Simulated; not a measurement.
# Cu4B6, PBE: a self-consistent calculation at fixed positions

Program: an electronic-structure code (development build), plane waves with its own PAW datasets. The cell is a known structure type with other elements put in, at an estimated volume. It was generated, and needn't be a real material.

## Input

Lengths are in Å, energies in eV and positions fractional. Keys for the starting density, mixing and convergence are left out.

```yaml
crystal:
  lattice:
    - [1.45763097, 2.52469102, 0.0]
    - [-1.45763097, 2.52469102, 0.0]
    - [0.0, 0.0, 12.85732219]
  atoms:
    - { symbol: Cu, position: [0.3333, 0.3334, 0.13985], spin: 1.0 }
    - { symbol: Cu, position: [0.6666, 0.6667, 0.63985], spin: 1.0 }
    - { symbol: Cu, position: [0.3333, 0.3334, 0.36015], spin: 1.0 }
    - { symbol: Cu, position: [0.6667, 0.6667, 0.86015], spin: 1.0 }
    - { symbol: B, position: [0.3333, 0.3334, 0.9722] }
    - { symbol: B, position: [0.6666, 0.6667, 0.4722] }
    - { symbol: B, position: [0.3333, 0.3334, 0.5278] }
    - { symbol: B, position: [0.6667, 0.6667, 0.0278] }
    - { symbol: B, position: [0.3333, 0.3334, 0.75] }
    - { symbol: B, position: [0.6666, 0.6667, 0.25] }
kpoints:
  mp_grid: { grid: [7, 7, 2], shift: [0.0, 0.0, 0.0] }
magnetization:
  spin_polarized: true
scf:
  occupations: { method: methfessel_paxton, width: 0.056 }
hamiltonian:
  pseudopotentials: { kind: paw }
  xc: pbe
basis:
  ecutwfc: 420
```

## Result

- Free energy: -27430.3544 eV per cell, -2743.0354 eV per atom (its zero depends on the PAW datasets)
- Energy extrapolated to zero smearing: -27430.3537 eV per cell
- Valence electrons: 94
- k-points at the start of the run: 50
- Spin: collinear, with every site's spin moment under 0.01 μB

Electrons near each atom are the smooth valence density's integral over a sphere (radii in Å: Cu 1.40, B 1.15). The spheres may overlap, only waves up to 11 Å⁻¹ are summed, and the values aren't ionic charges.

| Atom | Electrons |
|---|---|
| Cu 1 | 19.00 |
| Cu 2 | 19.00 |
| Cu 3 | 19.00 |
| Cu 4 | 19.00 |
| B 5 | 3.07 |
| B 6 | 3.07 |
| B 7 | 3.07 |
| B 8 | 3.07 |
| B 9 | 2.57 |
| B 10 | 2.57 |

Long-wave Fourier components of the smooth valence density, as its integral over the cell times exp(-iG·r), in electrons:

| h k l | d, Å | Re | Im |
|---|---|---|---|
| 0 0 2 | 6.429 | -8.68 | 0.00 |
| 0 0 4 | 3.214 | -48.0 | 0.00 |
| 1 1 0 | 2.525 | -29.4 | 0.00 |
| 0 1 0 | 2.525 | -29.4 | 0.01 |
| 1 0 0 | 2.525 | -29.4 | 0.00 |
| 1 1 1 | 2.477 | 32.9 | 0.00 |
| 1 1 -1 | 2.477 | -32.9 | 0.01 |
| 0 1 1 | 2.477 | -32.9 | 0.01 |
| 0 1 -1 | 2.477 | 32.9 | -0.01 |
| 1 0 1 | 2.477 | -32.9 | 0.00 |
| 1 0 -1 | 2.477 | 32.9 | 0.01 |
| 1 1 2 | 2.350 | 3.93 | -0.01 |
| 1 1 -2 | 2.350 | 3.93 | 0.01 |
| 0 1 2 | 2.350 | 3.93 | 0.00 |

This state isn't known to be the ground state.
